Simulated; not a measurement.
# Cr4P4, PBE: a self-consistent calculation at fixed positions

Program: an electronic-structure code (development build), plane waves with its own PAW datasets. The cell is strained, with displaced atoms. It was generated, and needn't be a real material.

## Input

Lengths are in Å, energies in eV and positions fractional. Keys for the starting density, mixing and convergence are left out.

```yaml
crystal:
  lattice:
    - [6.042844, -0.099604, -0.074894]
    - [-0.089979, 5.562698, -0.077177]
    - [-0.039464, -0.045017, 3.243394]
  atoms:
    - { symbol: Cr, position: [0.15833, 0.001013, 0.203651] }
    - { symbol: Cr, position: [0.794533, 0.03119, 0.705256] }
    - { symbol: Cr, position: [0.664218, 0.500943, 0.791284] }
    - { symbol: Cr, position: [0.314082, 0.483219, 0.251788] }
    - { symbol: P, position: [0.626513, 0.203373, 0.095761] }
    - { symbol: P, position: [0.38611, 0.79165, 0.793409] }
    - { symbol: P, position: [0.123589, 0.313992, 0.870428] }
    - { symbol: P, position: [0.902707, 0.709208, 0.251927] }
kpoints:
  mp_grid: { grid: [3, 3, 6], shift: [0.5, 0.5, 0.5] }
magnetization:
  spin_polarized: false
scf:
  occupations: { method: fermi_dirac }
  lower_state_search: "off"
hamiltonian:
  pseudopotentials: { kind: paw }
  xc: pbe
basis:
  ecutwfc: 420
```

## Result

- Free energy: -16531.7397 eV per cell, -2066.4675 eV per atom (its zero depends on the PAW datasets)
- Energy extrapolated to zero smearing: -16531.5935 eV per cell
- Valence electrons: 76
- k-points at the start of the run: 27
- Spin: not polarised

Electrons near each atom are the smooth valence density's integral over a sphere (radii in Å: Cr 1.40, P 1.39). The spheres may overlap, only waves up to 11 Å⁻¹ are summed, and the values aren't ionic charges.

| Atom | Electrons |
|---|---|
| Cr 1 | 13.98 |
| Cr 2 | 14.08 |
| Cr 3 | 14.07 |
| Cr 4 | 14.22 |
| P 5 | 5.83 |
| P 6 | 4.83 |
| P 7 | 5.60 |
| P 8 | 4.81 |

Long-wave Fourier components of the smooth valence density, as the integral over the cell of the density times exp(-iG·r), in electrons:

| h k l | d, Å | Re | Im |
|---|---|---|---|
| 1 0 0 | 6.039 | -0.76 | 0.50 |
| 0 1 0 | 5.559 | -0.53 | -3.52 |
| 1 -1 0 | 4.159 | 15.4 | 2.28 |
| 1 1 0 | 4.024 | 17.7 | 2.28 |
| 0 0 1 | 3.242 | 6.47 | -0.05 |
| 2 0 0 | 3.019 | -22.1 | -5.34 |
| 1 0 -1 | 2.887 | 27.5 | 1.69 |
| 0 1 -1 | 2.836 | -3.00 | -1.71 |
| 1 0 1 | 2.827 | -29.1 | -6.93 |
| 0 2 0 | 2.779 | 29.8 | -1.47 |
| 0 1 1 | 2.766 | -1.14 | -1.10 |
| 2 -1 0 | 2.691 | 2.77 | -4.67 |
| 2 1 0 | 2.617 | -3.79 | 0.96 |
| 1 1 -1 | 2.572 | -2.45 | -7.13 |

This state isn't known to be the ground state. Spin polarisation was switched off, and a magnetic state may lie much lower.
